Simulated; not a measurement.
# Be4Te4, r2SCAN: a self-consistent calculation at fixed positions

Program: an electronic-structure code (development build), plane waves with its own PAW datasets. The cell is disordered. It was generated, and needn't be a real material.

## Input

Lengths are in Å, energies in eV and positions fractional. Keys for the starting density, mixing and convergence are left out.

```yaml
crystal:
  lattice:
    - [6.01862, 0.11308, -0.27495]
    - [0.170884, 4.966912, 1.515431]
    - [-0.089545, -0.307462, 5.708106]
  atoms:
    - { symbol: Be, position: [0.354054, 0.353806, 0.435278] }
    - { symbol: Be, position: [0.085191, 0.083762, 0.695549] }
    - { symbol: Be, position: [0.199976, 0.10575, 0.136531] }
    - { symbol: Be, position: [0.766746, 0.30448, 0.405368] }
    - { symbol: Te, position: [0.378657, 0.677964, 0.970866] }
    - { symbol: Te, position: [0.883196, 0.651756, 0.985746] }
    - { symbol: Te, position: [0.586882, 0.810658, 0.433209] }
    - { symbol: Te, position: [0.625176, 0.193155, 0.871233] }
kpoints:
  mp_grid: { grid: [3, 4, 3], shift: [0.0, 0.0, 0.5] }
magnetization:
  spin_polarized: false
scf:
  occupations: { method: methfessel_paxton, width: 0.1143 }
  lower_state_search: "off"
hamiltonian:
  pseudopotentials: { kind: paw }
  xc: r2scan
basis:
  ecutwfc: 500
```

## Result

- Free energy: -28344.7576 eV per cell, -3543.0947 eV per atom (its zero depends on the PAW datasets)
- Energy extrapolated to zero smearing: -28344.7580 eV per cell
- Valence electrons: 72
- k-points at the start of the run: 19
- Spin: not polarised

Electrons near each atom are the smooth valence density's integral over a sphere (radii in Å: Be 1.31, Te 1.40). The spheres may overlap, only waves up to 11 Å⁻¹ are summed, and the values aren't ionic charges.

| Atom | Electrons |
|---|---|
| Be 1 | 1.41 |
| Be 2 | 1.35 |
| Be 3 | 1.27 |
| Be 4 | 1.40 |
| Te 5 | 14.10 |
| Te 6 | 14.09 |
| Te 7 | 14.06 |
| Te 8 | 14.07 |

Long-wave Fourier components of the smooth valence density, as its integral over the cell times exp(-iG·r), in electrons:

| h k l | d, Å | Re | Im |
|---|---|---|---|
| 1 0 0 | 6.005 | -20.1 | 14.7 |
| 0 0 1 | 5.536 | 21.5 | 6.85 |
| 0 1 0 | 5.037 | -2.93 | 18.5 |
| 0 1 1 | 4.277 | -3.19 | 4.00 |
| 1 0 -1 | 4.228 | 7.00 | 1.43 |
| 1 1 0 | 3.966 | -4.28 | 0.90 |
| 1 0 1 | 3.929 | 1.39 | -2.35 |
| 1 -1 0 | 3.761 | -8.84 | 5.29 |
| 1 -1 -1 | 3.502 | -16.3 | -5.40 |
| 1 1 1 | 3.466 | 0.76 | 18.2 |
| 0 1 -1 | 3.344 | -18.6 | 2.83 |
| 1 1 -1 | 3.027 | 16.7 | 2.66 |
| 2 0 0 | 3.003 | 5.04 | 0.91 |
| 1 -1 1 | 2.827 | -3.24 | -17.8 |

This state isn't known to be the ground state.
